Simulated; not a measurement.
# F2O2Cl2Pb4, r2SCAN: a self-consistent calculation at fixed positions

Program: an electronic-structure code (development build), plane waves with its own PAW datasets. The cell is strained, with displaced atoms. It was generated, and needn't be a real material.

## Input

Lengths are in Å, energies in eV and positions fractional. Keys for the starting density, mixing and convergence are left out.

```yaml
crystal:
  lattice:
    - [-5.816871, -0.008725, 0.001009]
    - [-0.008686, -5.786131, -0.001423]
    - [0.003243, 2.894623, 6.331799]
  atoms:
    - { symbol: F, position: [0.508282, 0.238289, 0.523203] }
    - { symbol: F, position: [0.507446, 0.736439, 0.507048] }
    - { symbol: O, position: [0.925435, 0.257171, 0.47423] }
    - { symbol: O, position: [0.998944, 0.751396, 0.505736] }
    - { symbol: Cl, position: [0.783878, 0.241491, 0.972368] }
    - { symbol: Cl, position: [0.261561, 0.784326, 0.972844] }
    - { symbol: Pb, position: [0.785328, 0.887179, 0.266053] }
    - { symbol: Pb, position: [0.213089, 0.384562, 0.293171] }
    - { symbol: Pb, position: [0.776541, 0.569943, 0.675047] }
    - { symbol: Pb, position: [0.193079, 0.119404, 0.737717] }
kpoints:
  mp_grid: { grid: [3, 4, 3], shift: [0.0, 0.5, 0.0] }
magnetization:
  spin_polarized: false
scf:
  occupations: { method: fermi_dirac, width: 0.0501 }
  lower_state_search: "off"
hamiltonian:
  pseudopotentials: { kind: paw }
  xc: r2scan
basis:
  ecutwfc: 500
```

## Result

- Free energy: -52612.2984 eV per cell, -5261.2298 eV per atom (its zero depends on the PAW datasets)
- Energy extrapolated to zero smearing: -52612.2984 eV per cell
- Valence electrons: 96
- k-points at the start of the run: 18
- Spin: not polarised

Electrons near each atom are the smooth valence density's integral over a sphere (radii in Å: F 0.96, O 0.95, Cl 1.28, Pb 1.40). The spheres may overlap, only waves up to 11 Å⁻¹ are summed, and the values aren't ionic charges.

| Atom | Electrons |
|---|---|
| F 1 | 6.70 |
| F 2 | 6.69 |
| O 3 | 5.77 |
| O 4 | 5.64 |
| Cl 5 | 6.21 |
| Cl 6 | 6.18 |
| Pb 7 | 11.83 |
| Pb 8 | 11.79 |
| Pb 9 | 12.15 |
| Pb 10 | 11.77 |

Long-wave Fourier components of the smooth valence density, as its integral over the cell times exp(-iG·r), in electrons:

| h k l | d, Å | Re | Im |
|---|---|---|---|
| 0 0 1 | 6.331 | -23.2 | 1.93 |
| 1 0 0 | 5.817 | 9.16 | 3.86 |
| 0 1 -1 | 5.264 | 4.06 | 0.36 |
| 0 1 0 | 5.262 | -0.57 | -2.88 |
| 1 0 1 | 4.284 | 2.44 | -6.26 |
| 1 0 -1 | 4.283 | 0.29 | -4.06 |
| 1 1 -1 | 3.908 | -15.5 | -5.24 |
| 1 1 0 | 3.908 | -9.46 | -4.35 |
| 1 -1 1 | 3.898 | 16.5 | 0.53 |
| 1 -1 0 | 3.897 | 11.1 | 0.48 |
| 0 1 -2 | 3.411 | -6.05 | -0.04 |
| 0 1 1 | 3.409 | 7.44 | -1.13 |
| 0 0 2 | 3.166 | 0.48 | -0.32 |
| 1 1 -2 | 2.944 | 28.0 | -3.68 |

This state isn't known to be the ground state.
